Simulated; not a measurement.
# Ni4Ti4Sb4, PBE: a self-consistent calculation at fixed positions

Program: an electronic-structure code (development build), plane waves with its own PAW datasets. The cell is a known structure type with other elements put in, then strained and with its atoms displaced. It was generated, and needn't be a real material.

## Input

Lengths are in Å, energies in eV and positions fractional. Keys for the starting density, mixing and convergence are left out.

```yaml
crystal:
  lattice:
    - [6.610208, 0.019054, 0.057617]
    - [0.011479, 3.960246, -0.06271]
    - [0.067205, -0.121411, 7.561966]
  atoms:
    - { symbol: Ni, position: [0.860577, 0.22552, 0.074183] }
    - { symbol: Ni, position: [0.644007, 0.732079, 0.566776] }
    - { symbol: Ni, position: [0.350596, 0.243743, 0.445393] }
    - { symbol: Ni, position: [0.13695, 0.77341, 0.929015] }
    - { symbol: Ti, position: [0.981305, 0.239704, 0.674959] }
    - { symbol: Ti, position: [0.533498, 0.740859, 0.184696] }
    - { symbol: Ti, position: [0.468685, 0.260834, 0.821741] }
    - { symbol: Ti, position: [0.031264, 0.737601, 0.318326] }
    - { symbol: Sb, position: [0.244384, 0.289053, 0.120377] }
    - { symbol: Sb, position: [0.257785, 0.761832, 0.615578] }
    - { symbol: Sb, position: [0.731316, 0.244728, 0.374764] }
    - { symbol: Sb, position: [0.753936, 0.774885, 0.872081] }
kpoints:
  mp_grid: { grid: [3, 5, 3], shift: [0.5, 0.0, 0.5] }
magnetization:
  spin_polarized: false
scf:
  occupations: { method: fermi_dirac }
  lower_state_search: "off"
hamiltonian:
  pseudopotentials: { kind: paw }
  xc: pbe
basis:
  ecutwfc: 420
```

## Result

- Free energy: -59300.1371 eV per cell, -4941.6781 eV per atom (its zero depends on the PAW datasets)
- Energy extrapolated to zero smearing: -59299.9651 eV per cell
- Valence electrons: 180
- k-points at the start of the run: 23
- Spin: not polarised

Electrons near each atom are the smooth valence density's integral over a sphere (radii in Å: Ni 1.38, Ti 1.40, Sb 1.40). The spheres may overlap, only waves up to 11 Å⁻¹ are summed, and the values aren't ionic charges.

| Atom | Electrons |
|---|---|
| Ni 1 | 17.84 |
| Ni 2 | 17.86 |
| Ni 3 | 17.90 |
| Ni 4 | 17.81 |
| Ti 5 | 10.85 |
| Ti 6 | 10.87 |
| Ti 7 | 10.85 |
| Ti 8 | 10.85 |
| Sb 9 | 13.52 |
| Sb 10 | 13.59 |
| Sb 11 | 13.55 |
| Sb 12 | 13.50 |

Long-wave Fourier components of the smooth valence density, as its integral over the cell times exp(-iG·r), in electrons:

| h k l | d, Å | Re | Im |
|---|---|---|---|
| 0 0 1 | 7.558 | -1.85 | 0.38 |
| 1 0 0 | 6.609 | 0.19 | -0.93 |
| 1 0 1 | 5.020 | 24.0 | 0.76 |
| 1 0 -1 | 4.932 | 20.6 | 1.49 |
| 0 1 0 | 3.959 | 2.45 | 0.10 |
| 0 0 2 | 3.779 | 19.7 | -1.95 |
| 0 1 -1 | 3.554 | 24.6 | -3.10 |
| 0 1 1 | 3.462 | -18.4 | 3.13 |
| 1 1 0 | 3.405 | 2.68 | 2.40 |
| 1 -1 0 | 3.387 | 5.82 | 1.73 |
| 1 0 2 | 3.306 | -1.74 | -4.00 |
| 2 0 0 | 3.305 | -21.2 | -3.24 |
| 1 0 -2 | 3.256 | 0.01 | -2.89 |
| 1 -1 1 | 3.134 | -4.92 | 7.81 |

This state isn't known to be the ground state.
